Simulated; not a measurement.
# BrBi2O4Tb, PBE: a self-consistent calculation at fixed positions

Program: an electronic-structure code (development build), plane waves with its own PAW datasets. The cell is a known structure type with other elements put in, at an estimated volume. It was generated, and needn't be a real material.

## Input

Lengths are in Å, energies in eV and positions fractional. Keys for the starting density, mixing and convergence are left out.

```yaml
crystal:
  lattice:
    - [3.87135929, 0.0, 0.0]
    - [0.0, 3.87135929, 0.0]
    - [0.0, 0.0, 9.18327542]
  atoms:
    - { symbol: Br, position: [0.0, 0.0, 0.5] }
    - { symbol: Bi, position: [0.5, 0.5, 0.7293] }
    - { symbol: Bi, position: [0.5, 0.5, 0.2707] }
    - { symbol: O, position: [0.5, 0.0, 0.851] }
    - { symbol: O, position: [0.0, 0.5, 0.851] }
    - { symbol: O, position: [0.5, 0.0, 0.149] }
    - { symbol: O, position: [0.0, 0.5, 0.149] }
    - { symbol: Tb, position: [0.0, 0.0, 0.0] }
kpoints:
  mp_grid: { grid: [5, 5, 2], shift: [0.0, 0.0, 0.0] }
magnetization:
  spin_polarized: true
scf:
  occupations: { method: fermi_dirac, width: 0.024 }
hamiltonian:
  pseudopotentials: { kind: paw }
  xc: pbe
basis:
  ecutwfc: 420
```

## Result

- Free energy: -39795.2733 eV per cell, -4974.4092 eV per atom (its zero depends on the PAW datasets)
- Energy extrapolated to zero smearing: -39795.2703 eV per cell
- Valence electrons: 80
- k-points at the start of the run: 12
- Spin: collinear
- Total spin moment of the cell: about 6.1 μB

Electrons near each atom are the smooth valence density's integral over a sphere (radii in Å: Br 1.40, Bi 1.40, O 0.95, Tb 1.40). The spheres may overlap, only waves up to 11 Å⁻¹ are summed, and the values aren't ionic charges. The spin moments are the program's own, from other spheres that don't overlap.

| Atom | Electrons | Spin moment, μB |
|---|---|---|
| Br 1 | 6.08 | 0.00 |
| Bi 2 | 12.75 | 0.00 |
| Bi 3 | 12.75 | 0.00 |
| O 4 | 5.70 | 0.02 |
| O 5 | 5.70 | 0.02 |
| O 6 | 5.70 | 0.02 |
| O 7 | 5.70 | 0.02 |
| Tb 8 | 16.81 | 5.90 |

Long-wave Fourier components of the smooth valence density, as its integral over the cell times exp(-iG·r), in electrons:

| h k l | d, Å | Re | Im |
|---|---|---|---|
| 0 0 1 | 9.183 | 21.6 | 0.00 |
| 0 0 2 | 4.592 | -7.80 | 0.00 |
| 0 1 0 | 3.871 | -1.69 | 0.00 |
| 1 0 0 | 3.871 | -1.69 | 0.00 |
| 0 1 1 | 3.567 | 11.7 | 0.00 |
| 0 1 -1 | 3.567 | 11.7 | 0.00 |
| 1 0 1 | 3.567 | 11.7 | 0.00 |
| 1 0 -1 | 3.567 | 11.7 | 0.00 |
| 0 0 3 | 3.061 | -2.50 | 0.00 |
| 0 1 2 | 2.960 | 29.2 | 0.00 |
| 0 1 -2 | 2.960 | 29.2 | 0.00 |
| 1 0 2 | 2.960 | 29.2 | 0.00 |
| 1 0 -2 | 2.960 | 29.2 | 0.00 |
| 1 1 0 | 2.737 | 10.2 | 0.00 |

This state isn't known to be the ground state. An open f shell has many self-consistent states, and a run often ends in a higher one.
